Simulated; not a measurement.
# Cu2O2, PBE +U: a self-consistent calculation at fixed positions

Program: an electronic-structure code (development build), plane waves with its own PAW datasets. The cell is a known structure type with other elements put in, at an estimated volume. It was generated, and needn't be a real material.

## Input

Lengths are in Å, energies in eV and positions fractional. Keys for the starting density, mixing and convergence are left out.

```yaml
crystal:
  lattice:
    - [4.28765439, 2.14382719, 2.14382719]
    - [2.14382719, 4.28765439, 2.14382719]
    - [2.14382719, 2.14382719, 4.28765439]
  atoms:
    - { symbol: Cu, position: [0.0, 0.0, 0.0], spin: 1.0 }
    - { symbol: Cu, position: [0.5, 0.5, 0.5], spin: 1.0 }
    - { symbol: O, position: [0.25, 0.25, 0.25] }
    - { symbol: O, position: [0.75, 0.75, 0.75] }
kpoints:
  mp_grid: { grid: [7, 7, 7], shift: [0.5, 0.5, 0.5] }
magnetization:
  spin_polarized: true
scf:
  occupations: { method: fermi_dirac }
hamiltonian:
  pseudopotentials: { kind: paw }
  xc: pbe
  hubbard:
    sites: [{ species: Cu, l: d, u_eff: 5.69 }]
    projectors: all-electron-ortho-atomic
basis:
  ecutwfc: 420
```

## Result

- Free energy: -14379.4045 eV per cell, -3594.8511 eV per atom (its zero depends on the PAW datasets)
- Energy extrapolated to zero smearing: -14379.3512 eV per cell
- Valence electrons: 50
- k-points at the start of the run: 44
- Spin: collinear, with every site's spin moment under 0.01 μB

Electrons near each atom are the smooth valence density's integral over a sphere (radii in Å: Cu 1.40, O 0.95). The spheres may overlap, only waves up to 11 Å⁻¹ are summed, and the values aren't ionic charges.

| Atom | Electrons |
|---|---|
| Cu 1 | 18.69 |
| Cu 2 | 18.69 |
| O 3 | 5.60 |
| O 4 | 5.60 |

Long-wave Fourier components of the smooth valence density, as its integral over the cell times exp(-iG·r), in electrons:

| h k l | d, Å | Re | Im |
|---|---|---|---|
| 1 1 0 | 2.475 | 18.8 | 0.00 |
| 0 1 1 | 2.475 | 18.8 | 0.00 |
| 1 0 1 | 2.475 | 18.8 | 0.00 |
| 2 2 2 | 2.475 | 18.8 | 0.00 |
| 2 1 1 | 2.144 | 30.6 | 0.00 |
| 1 1 2 | 2.144 | 30.6 | 0.00 |
| 1 2 1 | 2.144 | 30.6 | 0.00 |
| 0 1 -1 | 1.516 | 21.2 | 0.00 |
| 1 0 -1 | 1.516 | 21.2 | 0.00 |
| 1 -1 0 | 1.516 | 21.2 | 0.00 |
| 3 2 3 | 1.516 | 21.2 | 0.00 |
| 2 3 3 | 1.516 | 21.2 | 0.00 |
| 3 3 2 | 1.516 | 21.2 | 0.00 |
| 0 0 2 | 1.293 | 11.8 | 0.00 |

A later search on this cell and these settings reached a state 8.9 meV per atom lower, so the state above isn't the ground state.
